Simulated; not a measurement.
# LaGa6, a composed functional: a self-consistent calculation at fixed positions

Program: an electronic-structure code (development build), plane waves with its own PAW datasets. The cell is a known structure type with other elements put in, at an estimated volume. It was generated, and needn't be a real material.

## Input

Lengths are in Å, energies in eV and positions fractional. Keys for the starting density, mixing and convergence are left out.

```yaml
crystal:
  lattice:
    - [5.273332, 0.0, 0.0]
    - [0.0, 5.273332, 0.0]
    - [0.0, 0.0, 5.273332]
  atoms:
    - { symbol: La, position: [0.5, 0.5, 0.5] }
    - { symbol: Ga, position: [0.0, 0.0, 0.2973] }
    - { symbol: Ga, position: [0.0, 0.0, 0.7027] }
    - { symbol: Ga, position: [0.2973, 0.0, 0.0] }
    - { symbol: Ga, position: [0.7027, 0.0, 0.0] }
    - { symbol: Ga, position: [0.0, 0.2973, 0.0] }
    - { symbol: Ga, position: [0.0, 0.7027, 0.0] }
kpoints:
  mp_grid: { grid: [4, 4, 4], shift: [0.5, 0.5, 0.5] }
magnetization:
  spin_polarized: false
scf:
  occupations: { method: cold, width: 0.0137 }
  lower_state_search: "off"
hamiltonian:
  pseudopotentials: { kind: paw }
  xc: { exchange: r2scan, correlation: pbesol }
basis:
  ecutwfc: 500
```

## Result

- Free energy: -29042.0889 eV per cell, -4148.8698 eV per atom (its zero depends on the PAW datasets)
- Energy extrapolated to zero smearing: -29042.0886 eV per cell
- Valence electrons: 89
- k-points at the start of the run: 4
- Spin: not polarised

Electrons near each atom are the smooth valence density's integral over a sphere (radii in Å: La 1.40, Ga 1.40). The spheres may overlap, only waves up to 11 Å⁻¹ are summed, and the values aren't ionic charges.

| Atom | Electrons |
|---|---|
| La 1 | 7.99 |
| Ga 2 | 13.10 |
| Ga 3 | 13.10 |
| Ga 4 | 13.10 |
| Ga 5 | 13.10 |
| Ga 6 | 13.10 |
| Ga 7 | 13.10 |

Long-wave Fourier components of the smooth valence density, as its integral over the cell times exp(-iG·r), in electrons:

| h k l | d, Å | Re | Im |
|---|---|---|---|
| 0 0 1 | 5.273 | 31.5 | 0.00 |
| 0 1 0 | 5.273 | 31.5 | 0.00 |
| 1 0 0 | 5.273 | 31.5 | 0.00 |
| 0 1 1 | 3.729 | 13.7 | 0.00 |
| 0 1 -1 | 3.729 | 13.7 | 0.00 |
| 1 0 1 | 3.729 | 13.7 | 0.00 |
| 1 0 -1 | 3.729 | 13.7 | 0.00 |
| 1 1 0 | 3.729 | 13.7 | 0.00 |
| 1 -1 0 | 3.729 | 13.7 | 0.00 |
| 1 1 1 | 3.045 | -20.2 | 0.00 |
| 1 1 -1 | 3.045 | -20.2 | 0.00 |
| 1 -1 1 | 3.045 | -20.2 | 0.00 |
| 1 -1 -1 | 3.045 | -20.2 | 0.00 |
| 0 0 2 | 2.637 | 22.9 | 0.00 |

This state isn't known to be the ground state.
